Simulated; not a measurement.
# CsCoCl3, revPBE0: a self-consistent calculation at fixed positions

Program: an electronic-structure code (development build), plane waves with its own PAW datasets. The cell is a known structure type with other elements put in, at an estimated volume. It was generated, and needn't be a real material.

## Input

Lengths are in Å, energies in eV and positions fractional. Keys for the starting density, mixing and convergence are left out.

```yaml
crystal:
  lattice:
    - [5.07713754, 0.0, 0.0]
    - [0.0, 5.07713754, 0.0]
    - [0.0, 0.0, 5.07713754]
  atoms:
    - { symbol: Cs, position: [0.0, 0.0, 0.0], spin: 0.0 }
    - { symbol: Co, position: [0.5, 0.5, 0.5], spin: 3.0 }
    - { symbol: Cl, position: [0.0, 0.5, 0.5], spin: 0.0 }
    - { symbol: Cl, position: [0.5, 0.0, 0.5], spin: 0.0 }
    - { symbol: Cl, position: [0.5, 0.5, 0.0], spin: 0.0 }
kpoints:
  mp_grid: { grid: [4, 4, 4], shift: [0, 0, 0] }
magnetization:
  spin_polarized: true
scf:
  occupations: { method: fermi_dirac }
hamiltonian:
  pseudopotentials: { kind: paw }
  xc: revpbe0
basis:
  ecutwfc: 420
```

## Result

- Free energy: -14061.6276 eV per cell, -2812.3255 eV per atom (its zero depends on the PAW datasets)
- Energy extrapolated to zero smearing: -14061.6276 eV per cell
- Valence electrons: 47
- k-points at the start of the run: 10
- Spin: collinear
- Total spin moment of the cell: about 3.0 μB

Electrons near each atom are the smooth valence density's integral over a sphere (radii in Å: Cs 1.40, Co 1.39, Cl 1.28). The spheres may overlap, only waves up to 11 Å⁻¹ are summed, and the values aren't ionic charges. The spin moments are the program's own, from other spheres that don't overlap.

| Atom | Electrons | Spin moment, μB |
|---|---|---|
| Cs 1 | 6.72 | 0.00 |
| Co 2 | 15.75 | 2.77 |
| Cl 3 | 6.27 | 0.05 |
| Cl 4 | 6.27 | 0.05 |
| Cl 5 | 6.27 | 0.05 |

Long-wave Fourier components of the smooth valence density, as the integral over the cell of the density times exp(-iG·r), in electrons:

| h k l | d, Å | Re | Im |
|---|---|---|---|
| 0 0 1 | 5.077 | -14.5 | 0.00 |
| 0 1 0 | 5.077 | -14.5 | 0.00 |
| 1 0 0 | 5.077 | -14.5 | 0.00 |
| 0 1 1 | 3.590 | 13.0 | 0.00 |
| 0 1 -1 | 3.590 | 12.9 | 0.00 |
| 1 0 1 | 3.590 | 12.9 | 0.00 |
| 1 0 -1 | 3.590 | 13.0 | 0.00 |
| 1 1 0 | 3.590 | 12.9 | 0.00 |
| 1 -1 0 | 3.590 | 13.0 | 0.00 |
| 1 1 1 | 2.931 | 0.90 | 0.00 |
| 1 1 -1 | 2.931 | 0.90 | 0.00 |
| 1 -1 1 | 2.931 | 0.90 | 0.00 |
| 1 -1 -1 | 2.931 | 0.89 | 0.00 |
| 0 0 2 | 2.539 | 21.2 | 0.00 |

This state isn't known to be the ground state.
